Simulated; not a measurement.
# F6VHf, HSE06: a self-consistent calculation at fixed positions

Program: an electronic-structure code (development build), plane waves with its own PAW datasets. The cell matches entry 1532184 of the Crystallography Open Database, at 1.034 times its volume per atom.

## Input

Lengths are in Å, energies in eV and positions fractional. Keys for the starting density, mixing and convergence are left out.

```yaml
crystal:
  lattice:
    - [0.0, 4.066489, 4.066489]
    - [4.066489, 0.0, 4.066489]
    - [4.066489, 4.066489, 0.0]
  atoms:
    - { symbol: F, position: [0.24491, 0.24491, 0.75509] }
    - { symbol: F, position: [0.75509, 0.75509, 0.24491] }
    - { symbol: F, position: [0.75509, 0.24491, 0.24491] }
    - { symbol: F, position: [0.24491, 0.75509, 0.75509] }
    - { symbol: F, position: [0.24491, 0.75509, 0.24491] }
    - { symbol: F, position: [0.75509, 0.24491, 0.75509] }
    - { symbol: V, position: [0.5, 0.5, 0.5] }
    - { symbol: Hf, position: [0.0, 0.0, 0.0] }
kpoints:
  mp_grid: { grid: [2, 2, 2], shift: [0, 0, 0] }
magnetization:
  spin_polarized: false
scf:
  occupations: { method: fermi_dirac }
hamiltonian:
  pseudopotentials: { kind: paw }
  xc: hse06
basis:
  ecutwfc: 420
```

## Result

The hybrid ran on the mesh above. Its free energy and density were then corrected to a 4×4×4 mesh, by adding the change that a PBE run showed between the two meshes.

- Free energy: -23489.4572 eV per cell, -2936.1822 eV per atom (its zero depends on the PAW datasets)
- Valence electrons: 81
- k-points at the start of the run: 3
- Spin: not polarised

Electrons near each atom are the smooth valence density's integral over a sphere (radii in Å: F 0.96, V 1.40, Hf 1.40). The spheres may overlap, only waves up to 11 Å⁻¹ are summed, and the values aren't ionic charges.

| Atom | Electrons |
|---|---|
| F 1 | 6.80 |
| F 2 | 6.80 |
| F 3 | 6.80 |
| F 4 | 6.80 |
| F 5 | 6.80 |
| F 6 | 6.80 |
| V 7 | 12.13 |
| Hf 8 | 24.50 |

Long-wave Fourier components of the smooth valence density, as its integral over the cell times exp(-iG·r), in electrons:

| h k l | d, Å | Re | Im |
|---|---|---|---|
| 0 0 1 | 4.696 | 12.1 | 0.00 |
| 0 1 0 | 4.696 | 12.1 | 0.00 |
| 1 0 0 | 4.696 | 12.1 | 0.00 |
| 1 1 1 | 4.696 | 12.1 | 0.00 |
| 0 1 1 | 4.066 | 42.3 | 0.00 |
| 1 0 1 | 4.066 | 42.3 | 0.00 |
| 1 1 0 | 4.066 | 42.3 | 0.00 |
| 0 1 -1 | 2.875 | 14.1 | 0.00 |
| 1 0 -1 | 2.875 | 14.1 | 0.00 |
| 1 1 2 | 2.875 | 14.1 | 0.00 |
| 1 -1 0 | 2.875 | 14.1 | 0.00 |
| 1 2 1 | 2.875 | 14.1 | 0.00 |
| 2 1 1 | 2.875 | 14.1 | 0.00 |
| 0 1 2 | 2.452 | 7.52 | 0.00 |

This state isn't known to be the ground state.
